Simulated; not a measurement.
# Sr4Pd4Al2, r2SCAN: a self-consistent calculation at fixed positions

Program: an electronic-structure code (development build), plane waves with its own PAW datasets. The cell is strained, with displaced atoms. It was generated, and needn't be a real material.

## Input

Lengths are in Å, energies in eV and positions fractional. Keys for the starting density, mixing and convergence are left out.

```yaml
crystal:
  lattice:
    - [-5.198768, 0.007606, 3.039027]
    - [5.184512, -0.007561, 3.014461]
    - [-0.018474, 7.750977, 3.026802]
  atoms:
    - { symbol: Sr, position: [0.305687, 0.656915, 0.108458] }
    - { symbol: Sr, position: [0.770677, 0.443374, 0.91056] }
    - { symbol: Sr, position: [0.356039, 0.51903, 0.593734] }
    - { symbol: Sr, position: [0.164273, 0.009827, 0.391734] }
    - { symbol: Pd, position: [0.712304, 0.013661, 0.245717] }
    - { symbol: Pd, position: [0.307093, 0.983507, 0.733927] }
    - { symbol: Pd, position: [0.877011, 0.993893, 0.733443] }
    - { symbol: Pd, position: [0.759336, 0.557699, 0.263568] }
    - { symbol: Al, position: [0.008064, 0.012591, 0.990321] }
    - { symbol: Al, position: [0.771977, 0.26438, 0.471424] }
kpoints:
  mp_grid: { grid: [4, 4, 3], shift: [0.5, 0.0, 0.0] }
magnetization:
  spin_polarized: false
scf:
  occupations: { method: fermi_dirac, width: 0.0121 }
  lower_state_search: "off"
hamiltonian:
  pseudopotentials: { kind: paw }
  xc: r2scan
basis:
  ecutwfc: 500
```

## Result

- Free energy: -43250.0440 eV per cell, -4325.0044 eV per atom (its zero depends on the PAW datasets)
- Energy extrapolated to zero smearing: -43250.0414 eV per cell
- Valence electrons: 118
- k-points at the start of the run: 24
- Spin: not polarised

Electrons near each atom are the smooth valence density's integral over a sphere (radii in Å: Sr 1.40, Pd 1.40, Al 1.40). The spheres may overlap, only waves up to 11 Å⁻¹ are summed, and the values aren't ionic charges.

| Atom | Electrons |
|---|---|
| Sr 1 | 8.07 |
| Sr 2 | 8.06 |
| Sr 3 | 8.09 |
| Sr 4 | 8.09 |
| Pd 5 | 17.37 |
| Pd 6 | 17.36 |
| Pd 7 | 17.42 |
| Pd 8 | 17.44 |
| Al 9 | 2.21 |
| Al 10 | 2.25 |

Long-wave Fourier components of the smooth valence density, as its integral over the cell times exp(-iG·r), in electrons:

| h k l | d, Å | Re | Im |
|---|---|---|---|
| 0 0 1 | 7.751 | -4.30 | -1.85 |
| 1 -1 0 | 5.192 | 4.48 | -3.81 |
| 1 0 1 | 4.967 | 25.8 | 13.5 |
| 1 0 0 | 4.962 | 2.59 | 16.8 |
| 0 1 0 | 4.948 | 22.5 | 8.32 |
| 0 1 1 | 4.944 | -2.03 | 23.0 |
| 1 -1 1 | 4.319 | -6.33 | 5.91 |
| 1 -1 -1 | 4.308 | -12.5 | -4.72 |
| 0 0 2 | 3.876 | -44.9 | -3.56 |
| 1 0 2 | 3.682 | -14.3 | -15.5 |
| 1 0 -1 | 3.677 | -22.9 | 1.55 |
| 0 1 -1 | 3.675 | -11.8 | -16.4 |
| 0 1 2 | 3.669 | -23.0 | -5.30 |
| 1 -1 2 | 3.110 | 14.2 | 3.38 |

This state isn't known to be the ground state.
